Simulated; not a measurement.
# Ni5Nd, PBE: a self-consistent calculation at fixed positions

Program: an electronic-structure code (development build), plane waves with its own PAW datasets. The cell is strained, with displaced atoms. It was generated, and needn't be a real material.

## Input

Lengths are in Å, energies in eV and positions fractional. Keys for the starting density, mixing and convergence are left out.

```yaml
crystal:
  lattice:
    - [5.021653, -0.047821, 0.005857]
    - [-2.552241, 4.436488, -0.10379]
    - [0.004759, -0.094627, 3.964376]
  atoms:
    - { symbol: Ni, position: [0.213576, 0.605171, 0.991468] }
    - { symbol: Ni, position: [0.601512, 0.272843, 0.026911] }
    - { symbol: Ni, position: [0.565114, 0.993827, 0.494357] }
    - { symbol: Ni, position: [0.511057, 0.465219, 0.459974] }
    - { symbol: Ni, position: [0.016152, 0.469566, 0.51044] }
    - { symbol: Nd, position: [0.01998, 0.019964, 0.96445] }
kpoints:
  mp_grid: { grid: [4, 4, 5], shift: [0.5, 0.5, 0.5] }
magnetization:
  spin_polarized: false
scf:
  occupations: { method: fermi_dirac }
  lower_state_search: "off"
hamiltonian:
  pseudopotentials: { kind: paw }
  xc: pbe
basis:
  ecutwfc: 420
```

## Result

- Free energy: -36528.2383 eV per cell, -6088.0397 eV per atom (its zero depends on the PAW datasets)
- Energy extrapolated to zero smearing: -36527.8810 eV per cell
- Valence electrons: 104
- k-points at the start of the run: 40
- Spin: not polarised

Electrons near each atom are the smooth valence density's integral over a sphere (radii in Å: Ni 1.38, Nd 1.40). The spheres may overlap, only waves up to 11 Å⁻¹ are summed, and the values aren't ionic charges.

| Atom | Electrons |
|---|---|
| Ni 1 | 17.94 |
| Ni 2 | 17.99 |
| Ni 3 | 17.71 |
| Ni 4 | 17.80 |
| Ni 5 | 18.03 |
| Nd 6 | 11.65 |

Long-wave Fourier components of the smooth valence density, as the integral over the cell of the density times exp(-iG·r), in electrons:

| h k l | d, Å | Re | Im |
|---|---|---|---|
| 0 1 0 | 4.408 | -20.2 | -12.9 |
| 1 -1 0 | 4.399 | -24.2 | 2.95 |
| 1 0 0 | 4.328 | -14.1 | -1.38 |
| 0 0 1 | 3.961 | -6.34 | -3.13 |
| 0 1 -1 | 3.017 | 9.41 | -3.98 |
| 1 -1 1 | 2.981 | -1.47 | -11.0 |
| 1 0 -1 | 2.954 | 7.83 | -19.0 |
| 1 -1 -1 | 2.908 | 5.33 | -7.47 |
| 1 0 1 | 2.891 | 13.1 | -2.82 |
| 0 1 1 | 2.880 | 2.91 | 2.25 |
| 1 -2 0 | 2.557 | 18.3 | 2.21 |
| 1 1 0 | 2.516 | 7.02 | 23.9 |
| 2 -1 0 | 2.510 | 6.55 | 15.5 |
| 0 2 0 | 2.204 | 27.6 | 1.11 |

This state isn't known to be the ground state. Spin polarisation was switched off, and a magnetic state may lie much lower.
